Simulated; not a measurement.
# Mn2V2As2, a composed functional: a self-consistent calculation at fixed positions

Program: an electronic-structure code (development build), plane waves with its own PAW datasets. The cell is disordered. It was generated, and needn't be a real material.

## Input

Lengths are in Å, energies in eV and positions fractional. Keys for the starting density, mixing and convergence are left out.

```yaml
crystal:
  lattice:
    - [4.316052, -0.446431, -0.251325]
    - [-0.44244, 4.459448, -0.400372]
    - [1.066706, 0.058921, 4.69235]
  atoms:
    - { symbol: Mn, position: [0.855588, 0.528777, 0.384909] }
    - { symbol: Mn, position: [0.278302, 0.356372, 0.05997] }
    - { symbol: V, position: [0.334079, 0.624941, 0.652231] }
    - { symbol: V, position: [0.389543, 0.086078, 0.424582] }
    - { symbol: As, position: [0.963727, 0.869585, 0.021766] }
    - { symbol: As, position: [0.809442, 0.379447, 0.857294] }
kpoints:
  mp_grid: { grid: [4, 4, 4], shift: [0.0, 0.5, 0.0] }
magnetization:
  spin_polarized: false
scf:
  occupations: { method: fermi_dirac, width: 0.0846 }
  lower_state_search: "off"
hamiltonian:
  pseudopotentials: { kind: paw }
  xc: { exchange: { rpbe: 0.6, pbe: 0.4 }, correlation: pbesol }
basis:
  ecutwfc: 420
```

## Result

- Free energy: -23377.8264 eV per cell, -3896.3044 eV per atom (its zero depends on the PAW datasets)
- Energy extrapolated to zero smearing: -23377.7369 eV per cell
- Valence electrons: 86
- k-points at the start of the run: 32
- Spin: not polarised

Electrons near each atom are the smooth valence density's integral over a sphere (radii in Å: Mn 1.40, V 1.40, As 1.40). The spheres may overlap, only waves up to 11 Å⁻¹ are summed, and the values aren't ionic charges.

| Atom | Electrons |
|---|---|
| Mn 1 | 14.91 |
| Mn 2 | 15.09 |
| V 3 | 12.60 |
| V 4 | 12.15 |
| As 5 | 14.48 |
| As 6 | 14.65 |

Long-wave Fourier components of the smooth valence density, as its integral over the cell times exp(-iG·r), in electrons:

| h k l | d, Å | Re | Im |
|---|---|---|---|
| 0 0 1 | 4.738 | 6.82 | -1.29 |
| 0 1 0 | 4.404 | -19.1 | -5.05 |
| 1 0 0 | 4.217 | 8.53 | -3.91 |
| 1 0 1 | 3.409 | 12.8 | -1.25 |
| 1 -1 0 | 3.367 | -1.35 | -15.0 |
| 0 1 -1 | 3.339 | 3.47 | 0.00 |
| 0 1 1 | 3.123 | -1.20 | -11.6 |
| 1 -1 1 | 2.993 | 6.56 | -3.35 |
| 1 0 -1 | 2.942 | 15.2 | 3.71 |
| 1 1 0 | 2.802 | -5.83 | 1.25 |
| 1 -1 -1 | 2.549 | 27.0 | 13.0 |
| 1 1 1 | 2.472 | 11.8 | 30.7 |
| 0 0 2 | 2.369 | 15.5 | 7.75 |
| 1 1 -1 | 2.355 | 4.06 | -4.14 |

This state isn't known to be the ground state.
